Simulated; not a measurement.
# RhPt3, PBE: a self-consistent calculation at fixed positions

Program: an electronic-structure code (development build), plane waves with its own PAW datasets. The cell is a known structure type with other elements put in, then strained and with its atoms displaced. It was generated, and needn't be a real material.

## Input

Lengths are in Å, energies in eV and positions fractional. Keys for the starting density, mixing and convergence are left out.

```yaml
crystal:
  lattice:
    - [3.884799, 0.029113, 0.085951]
    - [0.029113, 3.876926, 0.040655]
    - [0.085951, 0.040655, 3.969839]
  atoms:
    - { symbol: Rh, position: [0.042919, 0.94963, 0.936661] }
    - { symbol: Pt, position: [0.954293, 0.456263, 0.424329] }
    - { symbol: Pt, position: [0.43708, 0.938399, 0.531418] }
    - { symbol: Pt, position: [0.486265, 0.52151, 0.980492] }
kpoints:
  mp_grid: { grid: [5, 5, 5], shift: [0.5, 0.0, 0.5] }
magnetization:
  spin_polarized: false
scf:
  occupations: { method: fermi_dirac }
  lower_state_search: "off"
hamiltonian:
  pseudopotentials: { kind: paw }
  xc: pbe
basis:
  ecutwfc: 420
```

## Result

- Free energy: -43969.3620 eV per cell, -10992.3405 eV per atom (its zero depends on the PAW datasets)
- Energy extrapolated to zero smearing: -43969.2611 eV per cell
- Valence electrons: 71
- k-points at the start of the run: 63
- Spin: not polarised

Electrons near each atom are the smooth valence density's integral over a sphere (radii in Å: Rh 1.40, Pt 1.40). The spheres may overlap, only waves up to 11 Å⁻¹ are summed, and the values aren't ionic charges.

| Atom | Electrons |
|---|---|
| Rh 1 | 16.77 |
| Pt 2 | 17.12 |
| Pt 3 | 17.47 |
| Pt 4 | 17.33 |

Long-wave Fourier components of the smooth valence density, as its integral over the cell times exp(-iG·r), in electrons:

| h k l | d, Å | Re | Im |
|---|---|---|---|
| 0 0 1 | 3.966 | 0.20 | 3.14 |
| 1 0 0 | 3.882 | -0.32 | -5.87 |
| 0 1 0 | 3.876 | -1.43 | 7.11 |
| 1 0 1 | 2.837 | 2.67 | -5.92 |
| 0 1 1 | 2.801 | -5.06 | 11.7 |
| 1 1 0 | 2.763 | 4.36 | -12.4 |
| 0 1 -1 | 2.744 | 1.71 | -5.73 |
| 1 -1 0 | 2.723 | -1.93 | -3.48 |
| 1 0 -1 | 2.716 | -3.65 | 1.61 |
| 1 1 1 | 2.317 | 26.0 | 15.4 |
| 1 -1 1 | 2.262 | 29.5 | 3.32 |
| 1 -1 -1 | 2.228 | 26.0 | -7.57 |
| 1 1 -1 | 2.220 | 26.4 | 2.96 |
| 0 0 2 | 1.983 | 20.1 | 8.91 |

This state isn't known to be the ground state.
